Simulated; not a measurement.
# S2LuRb, a composed functional: a self-consistent calculation at fixed positions

Program: an electronic-structure code (development build), plane waves with its own PAW datasets. The cell is a crystal's, with a point defect. It was generated, and needn't be a real material.

## Input

Lengths are in Å, energies in eV and positions fractional. Keys for the starting density, mixing and convergence are left out.

```yaml
crystal:
  lattice:
    - [1.899538, 3.505672, -0.122484]
    - [-1.857098, 3.48117, -0.059059]
    - [-0.135128, -2.528875, 7.378048]
  atoms:
    - { symbol: S, position: [0.524079, 0.483728, 0.50309] }
    - { symbol: S, position: [0.215705, 0.241912, 0.697932] }
    - { symbol: Lu, position: [0.775156, 0.790541, 0.330407] }
    - { symbol: Rb, position: [0.0096, 0.984394, 0.008022] }
kpoints:
  mp_grid: { grid: [6, 6, 3], shift: [0.5, 0.0, 0.0] }
magnetization:
  spin_polarized: false
scf:
  occupations: { method: fermi_dirac }
  lower_state_search: "off"
hamiltonian:
  pseudopotentials: { kind: paw }
  xc: { exchange: { pbe: 0.63, rpw86: 0.37 }, correlation: pbesol }
basis:
  ecutwfc: 420
```

## Result

- Free energy: -19879.5986 eV per cell, -4969.8996 eV per atom (its zero depends on the PAW datasets)
- Energy extrapolated to zero smearing: -19879.5474 eV per cell
- Valence electrons: 46
- k-points at the start of the run: 54
- Spin: not polarised

Electrons near each atom are the smooth valence density's integral over a sphere (radii in Å: S 1.32, Lu 1.40, Rb 1.40). The spheres may overlap, only waves up to 11 Å⁻¹ are summed, and the values aren't ionic charges.

| Atom | Electrons |
|---|---|
| S 1 | 5.46 |
| S 2 | 5.22 |
| Lu 3 | 23.04 |
| Rb 4 | 7.55 |

Long-wave Fourier components of the smooth valence density, as the integral over the cell of the density times exp(-iG·r), in electrons:

| h k l | d, Å | Re | Im |
|---|---|---|---|
| 0 0 1 | 7.307 | -10.5 | -15.4 |
| 0 0 2 | 3.653 | -4.46 | 13.6 |
| 1 1 -1 | 3.475 | 3.46 | -14.6 |
| 1 1 0 | 3.275 | -11.8 | 6.62 |
| 1 0 0 | 3.259 | 5.02 | 14.8 |
| 0 1 0 | 3.257 | 6.18 | 14.4 |
| 1 0 -1 | 3.228 | -12.3 | -6.35 |
| 0 1 -1 | 3.149 | -12.6 | -2.72 |
| 1 1 -2 | 3.017 | 23.5 | 9.20 |
| 0 1 1 | 2.826 | 20.3 | -10.1 |
| 1 0 1 | 2.775 | 20.9 | -9.62 |
| 1 0 -2 | 2.720 | 14.6 | -8.14 |
| 1 1 1 | 2.662 | 15.3 | 7.91 |
| 0 1 -2 | 2.627 | 13.4 | -9.35 |

This state isn't known to be the ground state.
